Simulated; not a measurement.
# Na2Ge2Al2, r2SCAN: a self-consistent calculation at fixed positions

Program: an electronic-structure code (development build), plane waves with its own PAW datasets. The cell is strained, with displaced atoms. It was generated, and needn't be a real material.

## Input

Lengths are in Å, energies in eV and positions fractional. Keys for the starting density, mixing and convergence are left out.

```yaml
crystal:
  lattice:
    - [4.298819, -0.018399, -0.035158]
    - [-0.018399, 4.281237, -0.016857]
    - [-0.062709, -0.030066, 7.585035]
  atoms:
    - { symbol: Na, position: [0.313728, 0.185062, 0.665493] }
    - { symbol: Na, position: [0.696538, 0.693207, 0.365126] }
    - { symbol: Ge, position: [0.335627, 0.227944, 0.195111] }
    - { symbol: Ge, position: [0.722982, 0.764287, 0.825084] }
    - { symbol: Al, position: [0.734405, 0.255573, 0.012059] }
    - { symbol: Al, position: [0.264692, 0.789632, 0.000778] }
kpoints:
  mp_grid: { grid: [4, 4, 3], shift: [0.0, 0.5, 0.0] }
magnetization:
  spin_polarized: false
scf:
  occupations: { method: gaussian, width: 0.2963 }
  lower_state_search: "off"
hamiltonian:
  pseudopotentials: { kind: paw }
  xc: r2scan
basis:
  ecutwfc: 500
```

## Result

- Free energy: -12664.1533 eV per cell, -2110.6922 eV per atom (its zero depends on the PAW datasets)
- Energy extrapolated to zero smearing: -12664.1517 eV per cell
- Valence electrons: 52
- k-points at the start of the run: 24
- Spin: not polarised

Electrons near each atom are the smooth valence density's integral over a sphere (radii in Å: Na 1.40, Ge 1.40, Al 1.40). The spheres may overlap, only waves up to 11 Å⁻¹ are summed, and the values aren't ionic charges.

| Atom | Electrons |
|---|---|
| Na 1 | 8.23 |
| Na 2 | 8.22 |
| Ge 3 | 13.24 |
| Ge 4 | 13.19 |
| Al 5 | 2.24 |
| Al 6 | 2.15 |

Long-wave Fourier components of the smooth valence density, as the integral over the cell of the density times exp(-iG·r), in electrons:

| h k l | d, Å | Re | Im |
|---|---|---|---|
| 0 0 1 | 7.584 | 5.27 | 0.08 |
| 1 0 0 | 4.298 | -13.6 | 1.64 |
| 0 1 0 | 4.281 | 3.29 | 0.16 |
| 0 0 2 | 3.792 | -17.4 | 2.59 |
| 1 0 -1 | 3.766 | 7.72 | -2.46 |
| 0 1 -1 | 3.741 | 10.7 | -3.68 |
| 0 1 1 | 3.715 | -7.86 | 3.94 |
| 1 0 1 | 3.713 | -7.64 | 3.59 |
| 1 -1 0 | 3.046 | 27.4 | -8.79 |
| 1 1 0 | 3.020 | -29.6 | -1.41 |
| 1 0 -2 | 2.867 | 30.0 | 1.04 |
| 0 1 -2 | 2.850 | 22.5 | 8.49 |
| 1 -1 -1 | 2.833 | 3.12 | 1.21 |
| 0 1 2 | 2.827 | -27.1 | -0.85 |

This state isn't known to be the ground state.
